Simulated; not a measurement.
# Cd2Ir4, PBE: a self-consistent calculation at fixed positions

Program: an electronic-structure code (development build), plane waves with its own PAW datasets. The cell is a known structure type with other elements put in, then strained and with its atoms displaced. It was generated, and needn't be a real material.

## Input

Lengths are in Å, energies in eV and positions fractional. Keys for the starting density, mixing and convergence are left out.

```yaml
crystal:
  lattice:
    - [-0.126676, 3.635314, 3.569003]
    - [3.677099, -0.117528, 3.559855]
    - [3.687073, 3.636139, -0.127501]
  atoms:
    - { symbol: Cd, position: [0.990156, 0.013679, 0.999758] }
    - { symbol: Cd, position: [0.245787, 0.247243, 0.245517] }
    - { symbol: Ir, position: [0.614346, 0.640486, 0.62326] }
    - { symbol: Ir, position: [0.111747, 0.636423, 0.62448] }
    - { symbol: Ir, position: [0.614913, 0.623997, 0.137977] }
    - { symbol: Ir, position: [0.604372, 0.123581, 0.636185] }
kpoints:
  mp_grid: { grid: [4, 4, 4], shift: [0.5, 0.0, 0.0] }
magnetization:
  spin_polarized: false
scf:
  occupations: { method: gaussian, width: 0.0755 }
  lower_state_search: "off"
hamiltonian:
  pseudopotentials: { kind: paw }
  xc: pbe
basis:
  ecutwfc: 420
```

## Result

- Free energy: -64248.3914 eV per cell, -10708.0652 eV per atom (its zero depends on the PAW datasets)
- Energy extrapolated to zero smearing: -64248.3816 eV per cell
- Valence electrons: 108
- k-points at the start of the run: 32
- Spin: not polarised

Electrons near each atom are the smooth valence density's integral over a sphere (radii in Å: Cd 1.40, Ir 1.40). The spheres may overlap, only waves up to 11 Å⁻¹ are summed, and the values aren't ionic charges.

| Atom | Electrons |
|---|---|
| Cd 1 | 18.71 |
| Cd 2 | 18.72 |
| Ir 3 | 16.26 |
| Ir 4 | 16.15 |
| Ir 5 | 16.15 |
| Ir 6 | 16.17 |

Long-wave Fourier components of the smooth valence density, as its integral over the cell times exp(-iG·r), in electrons:

| h k l | d, Å | Re | Im |
|---|---|---|---|
| 0 0 1 | 4.313 | -1.86 | 1.89 |
| 1 0 0 | 4.307 | -3.20 | 1.38 |
| 0 1 0 | 4.295 | -0.22 | 2.19 |
| 1 1 1 | 4.116 | -2.25 | -3.12 |
| 0 1 1 | 3.742 | -0.25 | -1.93 |
| 1 0 1 | 3.692 | 0.80 | 0.18 |
| 1 1 0 | 3.625 | -1.28 | -1.07 |
| 1 -1 0 | 2.671 | 24.5 | 1.45 |
| 1 0 -1 | 2.654 | 24.3 | 0.95 |
| 0 1 -1 | 2.631 | 24.2 | -4.24 |
| 1 1 2 | 2.587 | 23.9 | 1.97 |
| 1 2 1 | 2.556 | 23.6 | -0.42 |
| 2 1 1 | 2.545 | 23.4 | 2.48 |
| 1 -1 -1 | 2.284 | 19.1 | 23.8 |

This state isn't known to be the ground state.
